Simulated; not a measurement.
# Pb2Ag4Cl2, r2SCAN: a self-consistent calculation at fixed positions

Program: an electronic-structure code (development build), plane waves with its own PAW datasets. The cell is a known structure type with other elements put in, then strained and with its atoms displaced. It was generated, and needn't be a real material.

## Input

Lengths are in Å, energies in eV and positions fractional. Keys for the starting density, mixing and convergence are left out.

```yaml
crystal:
  lattice:
    - [3.9838, 0.035701, -0.049458]
    - [0.035701, 3.915678, 0.068763]
    - [-0.137529, 0.191211, 10.783386]
  atoms:
    - { symbol: Pb, position: [0.234176, 0.241275, 0.89285] }
    - { symbol: Pb, position: [0.725261, 0.756038, 0.112073] }
    - { symbol: Ag, position: [0.22076, 0.247768, 0.33853] }
    - { symbol: Ag, position: [0.794946, 0.795934, 0.645626] }
    - { symbol: Cl, position: [0.247564, 0.261318, 0.590428] }
    - { symbol: Cl, position: [0.764501, 0.7449, 0.408886] }
    - { symbol: Ag, position: [0.752661, 0.264363, 0.991214] }
    - { symbol: Ag, position: [0.254774, 0.743664, 0.993949] }
kpoints:
  mp_grid: { grid: [5, 5, 2], shift: [0.0, 0.0, 0.0] }
magnetization:
  spin_polarized: false
scf:
  occupations: { method: fermi_dirac, width: 0.0191 }
  lower_state_search: "off"
hamiltonian:
  pseudopotentials: { kind: paw }
  xc: r2scan
basis:
  ecutwfc: 500
```

## Result

- Free energy: -56413.1982 eV per cell, -7051.6498 eV per atom (its zero depends on the PAW datasets)
- Energy extrapolated to zero smearing: -56413.1967 eV per cell
- Valence electrons: 118
- k-points at the start of the run: 26
- Spin: not polarised

Electrons near each atom are the smooth valence density's integral over a sphere (radii in Å: Pb 1.40, Ag 1.40, Cl 1.28). The spheres may overlap, only waves up to 11 Å⁻¹ are summed, and the values aren't ionic charges.

| Atom | Electrons |
|---|---|
| Pb 1 | 13.14 |
| Pb 2 | 12.79 |
| Ag 3 | 17.80 |
| Ag 4 | 17.85 |
| Cl 5 | 6.22 |
| Cl 6 | 6.22 |
| Ag 7 | 19.33 |
| Ag 8 | 19.40 |

Long-wave Fourier components of the smooth valence density, as its integral over the cell times exp(-iG·r), in electrons:

| h k l | d, Å | Re | Im |
|---|---|---|---|
| 0 0 1 | 10.776 | 24.9 | 0.33 |
| 0 0 2 | 5.388 | 30.4 | 1.79 |
| 1 0 0 | 3.982 | 6.64 | -0.41 |
| 0 1 0 | 3.913 | 2.89 | -0.54 |
| 1 0 -1 | 3.767 | 2.09 | -3.41 |
| 0 1 1 | 3.721 | -9.98 | 2.06 |
| 1 0 1 | 3.705 | -11.7 | 1.06 |
| 0 1 -1 | 3.637 | 3.19 | -3.86 |
| 0 0 3 | 3.592 | 47.9 | 8.43 |
| 1 0 -2 | 3.243 | -34.4 | 1.07 |
| 0 1 2 | 3.221 | 30.6 | -1.22 |
| 1 0 2 | 3.164 | 29.7 | 2.75 |
| 0 1 -2 | 3.114 | -35.3 | 5.47 |
| 1 1 0 | 2.818 | -18.2 | 1.46 |

This state isn't known to be the ground state.
